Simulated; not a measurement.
# Ni4Mg3Sb3, r2SCAN: a self-consistent calculation at fixed positions

Program: an electronic-structure code (development build), plane waves with its own PAW datasets. The system is an isolated atom, molecule or cluster in a periodic box.

## Input

Lengths are in Å, energies in eV and positions fractional. Keys for the starting density, mixing and convergence are left out.

```yaml
crystal:
  lattice:
    - [13.656681, 0.0, 0.0]
    - [0.0, 13.776418, 0.0]
    - [0.0, 0.0, 13.530368]
  atoms:
    - { symbol: Ni, position: [0.544614509, 0.498390504, 0.499053828], spin: 2 }
    - { symbol: Mg, position: [0.666017678, 0.351259425, 0.508014595] }
    - { symbol: Mg, position: [0.452392117, 0.517109496, 0.671640419] }
    - { symbol: Sb, position: [0.674677474, 0.527648766, 0.643495556] }
    - { symbol: Ni, position: [0.535792781, 0.322494991, 0.3658128], spin: 2 }
    - { symbol: Ni, position: [0.555096295, 0.677505009, 0.633827716], spin: 2 }
    - { symbol: Sb, position: [0.426262837, 0.650647632, 0.492204876] }
    - { symbol: Sb, position: [0.638457394, 0.482114567, 0.328359581] }
    - { symbol: Ni, position: [0.325322526, 0.491744805, 0.527446506], spin: 2 }
    - { symbol: Mg, position: [0.41763527, 0.474492833, 0.359574761] }
kpoints:
  mp_grid: { grid: [1, 1, 1], shift: [0.0, 0.0, 0.0] }
magnetization:
  spin_polarized: true
scf:
  occupations: { method: gaussian, width: 0.1363 }
hamiltonian:
  pseudopotentials: { kind: paw }
  xc: r2scan
basis:
  ecutwfc: 500
```

## Result

- Free energy: -48646.0234 eV per cell, -4864.6023 eV per atom (its zero depends on the PAW datasets)
- Energy extrapolated to zero smearing: -48646.0161 eV per cell
- Valence electrons: 147
- k-points at the start of the run: 1
- Spin: collinear
- Total spin moment of the cell: about 0.9 μB

Electrons near each atom are the smooth valence density's integral over a sphere (radii in Å: Ni 1.38, Mg 1.40, Sb 1.40). The spheres may overlap, only waves up to 11 Å⁻¹ are summed, and the values aren't ionic charges. The spin moments are the program's own, from other spheres that don't overlap.

| Atom | Electrons | Spin moment, μB |
|---|---|---|
| Ni 1 | 17.52 | 0.63 |
| Mg 2 | 8.74 | -0.04 |
| Mg 3 | 8.81 | 0.05 |
| Sb 4 | 13.04 | 0.05 |
| Ni 5 | 17.18 | 0.63 |
| Ni 6 | 17.20 | -0.73 |
| Sb 7 | 13.09 | 0.04 |
| Sb 8 | 13.01 | 0.05 |
| Ni 9 | 17.23 | -0.35 |
| Mg 10 | 8.86 | 0.05 |

Long-wave Fourier components of the smooth valence density, as its integral over the cell times exp(-iG·r), in electrons:

| h k l | d, Å | Re | Im |
|---|---|---|---|
| 0 1 0 | 13.776 | -114 | 3.51 |
| 1 0 0 | 13.657 | -111 | 17.5 |
| 0 0 1 | 13.530 | -110 | 2.31 |
| 1 1 0 | 9.699 | 90.0 | -15.8 |
| 1 -1 0 | 9.699 | 74.6 | -5.78 |
| 0 1 1 | 9.653 | 56.8 | -5.74 |
| 0 1 -1 | 9.653 | 112 | -0.89 |
| 1 0 1 | 9.612 | 81.1 | -5.40 |
| 1 0 -1 | 9.612 | 83.1 | -7.36 |
| 1 1 1 | 7.883 | -44.8 | -1.85 |
| 1 1 -1 | 7.883 | -94.0 | 16.0 |
| 1 -1 1 | 7.883 | -77.9 | 4.78 |
| 1 -1 -1 | 7.883 | -27.8 | -11.2 |
| 0 2 0 | 6.888 | 49.4 | -2.60 |

This state isn't known to be the ground state.
